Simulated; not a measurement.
# Si3Ga3Mg3, r2SCAN: a self-consistent calculation at fixed positions

Program: an electronic-structure code (development build), plane waves with its own PAW datasets. The cell is a known structure type with other elements put in, at an estimated volume. It was generated, and needn't be a real material.

## Input

Lengths are in Å, energies in eV and positions fractional. Keys for the starting density, mixing and convergence are left out.

```yaml
crystal:
  lattice:
    - [3.401326, 5.891266, 0.0]
    - [-3.401326, 5.891266, 0.0]
    - [0.0, 0.0, 4.121248]
  atoms:
    - { symbol: Si, position: [0.4232, 0.5768, 0.0] }
    - { symbol: Si, position: [0.5768, 0.0, 0.0] }
    - { symbol: Si, position: [0.0, 0.4232, 0.0] }
    - { symbol: Ga, position: [0.0, 0.0, 0.0] }
    - { symbol: Ga, position: [0.3333, 0.3334, 0.5] }
    - { symbol: Ga, position: [0.6667, 0.6666, 0.5] }
    - { symbol: Mg, position: [0.7567, 0.2433, 0.5] }
    - { symbol: Mg, position: [0.2433, 0.0, 0.5] }
    - { symbol: Mg, position: [0.0, 0.7567, 0.5] }
kpoints:
  mp_grid: { grid: [3, 3, 5], shift: [0.0, 0.0, 0.0] }
magnetization:
  spin_polarized: false
scf:
  occupations: { method: fermi_dirac }
  lower_state_search: "off"
hamiltonian:
  pseudopotentials: { kind: paw }
  xc: r2scan
basis:
  ecutwfc: 500
```

## Result

- Free energy: -19064.2665 eV per cell, -2118.2518 eV per atom (its zero depends on the PAW datasets)
- Energy extrapolated to zero smearing: -19064.2148 eV per cell
- Valence electrons: 81
- k-points at the start of the run: 12
- Spin: not polarised

Electrons near each atom are the smooth valence density's integral over a sphere (radii in Å: Si 1.40, Ga 1.40, Mg 1.40). The spheres may overlap, only waves up to 11 Å⁻¹ are summed, and the values aren't ionic charges.

| Atom | Electrons |
|---|---|
| Si 1 | 2.90 |
| Si 2 | 2.90 |
| Si 3 | 2.90 |
| Ga 4 | 12.24 |
| Ga 5 | 12.02 |
| Ga 6 | 12.02 |
| Mg 7 | 9.12 |
| Mg 8 | 9.11 |
| Mg 9 | 9.12 |

Long-wave Fourier components of the smooth valence density, as its integral over the cell times exp(-iG·r), in electrons:

| h k l | d, Å | Re | Im |
|---|---|---|---|
| 0 1 0 | 5.891 | 7.40 | 0.00 |
| 1 0 0 | 5.891 | 7.41 | 0.00 |
| 1 1 0 | 5.891 | 7.41 | 0.00 |
| 0 0 1 | 4.121 | -28.6 | 0.00 |
| 1 2 0 | 3.401 | 20.7 | -11.8 |
| 1 -1 0 | 3.401 | 20.7 | -11.8 |
| 2 1 0 | 3.401 | 20.7 | 11.8 |
| 0 1 1 | 3.377 | 10.2 | 0.00 |
| 0 1 -1 | 3.377 | 10.2 | 0.00 |
| 1 0 1 | 3.377 | 10.2 | 0.00 |
| 1 0 -1 | 3.377 | 10.2 | 0.00 |
| 1 1 1 | 3.377 | 10.2 | 0.00 |
| 1 1 -1 | 3.377 | 10.2 | 0.00 |
| 0 2 0 | 2.946 | -4.75 | 0.00 |

This state isn't known to be the ground state.
